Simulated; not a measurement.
# Cs2InAgCl6, r2SCAN: a self-consistent calculation at fixed positions

Program: an electronic-structure code (development build), plane waves with its own PAW datasets. The cell matches entry 1546186 of the Crystallography Open Database, at 1.023 times its volume per atom.

## Input

Lengths are in Å, energies in eV and positions fractional. Keys for the starting density, mixing and convergence are left out.

```yaml
crystal:
  lattice:
    - [0.0, 5.274752, 5.274752]
    - [5.274752, 0.0, 5.274752]
    - [5.274752, 5.274752, 0.0]
  atoms:
    - { symbol: Cs, position: [0.25, 0.25, 0.25] }
    - { symbol: Cs, position: [0.75, 0.75, 0.75] }
    - { symbol: In, position: [0.0, 0.0, 0.0] }
    - { symbol: Ag, position: [0.5, 0.5, 0.5] }
    - { symbol: Cl, position: [0.76021, 0.23979, 0.23979] }
    - { symbol: Cl, position: [0.23979, 0.76021, 0.23979] }
    - { symbol: Cl, position: [0.23979, 0.76021, 0.76021] }
    - { symbol: Cl, position: [0.76021, 0.23979, 0.76021] }
    - { symbol: Cl, position: [0.23979, 0.23979, 0.76021] }
    - { symbol: Cl, position: [0.76021, 0.76021, 0.23979] }
kpoints:
  mp_grid: { grid: [3, 3, 3], shift: [0.0, 0.0, 0.0] }
magnetization:
  spin_polarized: false
scf:
  occupations: { method: fermi_dirac, width: 0.0402 }
  lower_state_search: "off"
hamiltonian:
  pseudopotentials: { kind: paw }
  xc: r2scan
basis:
  ecutwfc: 500
```

## Result

- Free energy: -31105.5672 eV per cell, -3110.5567 eV per atom (its zero depends on the PAW datasets)
- Energy extrapolated to zero smearing: -31105.5672 eV per cell
- Valence electrons: 92
- k-points at the start of the run: 4
- Spin: not polarised

Electrons near each atom are the smooth valence density's integral over a sphere (radii in Å: Cs 1.40, In 1.40, Ag 1.40, Cl 1.28). The spheres may overlap, only waves up to 11 Å⁻¹ are summed, and the values aren't ionic charges.

| Atom | Electrons |
|---|---|
| Cs 1 | 6.67 |
| Cs 2 | 6.67 |
| In 3 | 11.33 |
| Ag 4 | 17.83 |
| Cl 5 | 6.24 |
| Cl 6 | 6.24 |
| Cl 7 | 6.24 |
| Cl 8 | 6.24 |
| Cl 9 | 6.24 |
| Cl 10 | 6.24 |

Long-wave Fourier components of the smooth valence density, as its integral over the cell times exp(-iG·r), in electrons:

| h k l | d, Å | Re | Im |
|---|---|---|---|
| 0 0 1 | 6.091 | -3.72 | 0.00 |
| 0 1 0 | 6.091 | -3.72 | 0.00 |
| 1 0 0 | 6.091 | -3.72 | 0.00 |
| 1 1 1 | 6.091 | -3.72 | 0.00 |
| 0 1 1 | 5.275 | 26.1 | 0.00 |
| 1 0 1 | 5.275 | 26.1 | 0.00 |
| 1 1 0 | 5.275 | 26.1 | 0.00 |
| 0 1 -1 | 3.730 | 22.6 | 0.00 |
| 1 0 -1 | 3.730 | 22.6 | 0.00 |
| 1 1 2 | 3.730 | 22.6 | 0.00 |
| 1 2 1 | 3.730 | 22.6 | 0.00 |
| 1 -1 0 | 3.730 | 22.6 | 0.00 |
| 2 1 1 | 3.730 | 22.6 | 0.00 |
| 1 1 -1 | 3.181 | -5.85 | 0.00 |

This state isn't known to be the ground state.
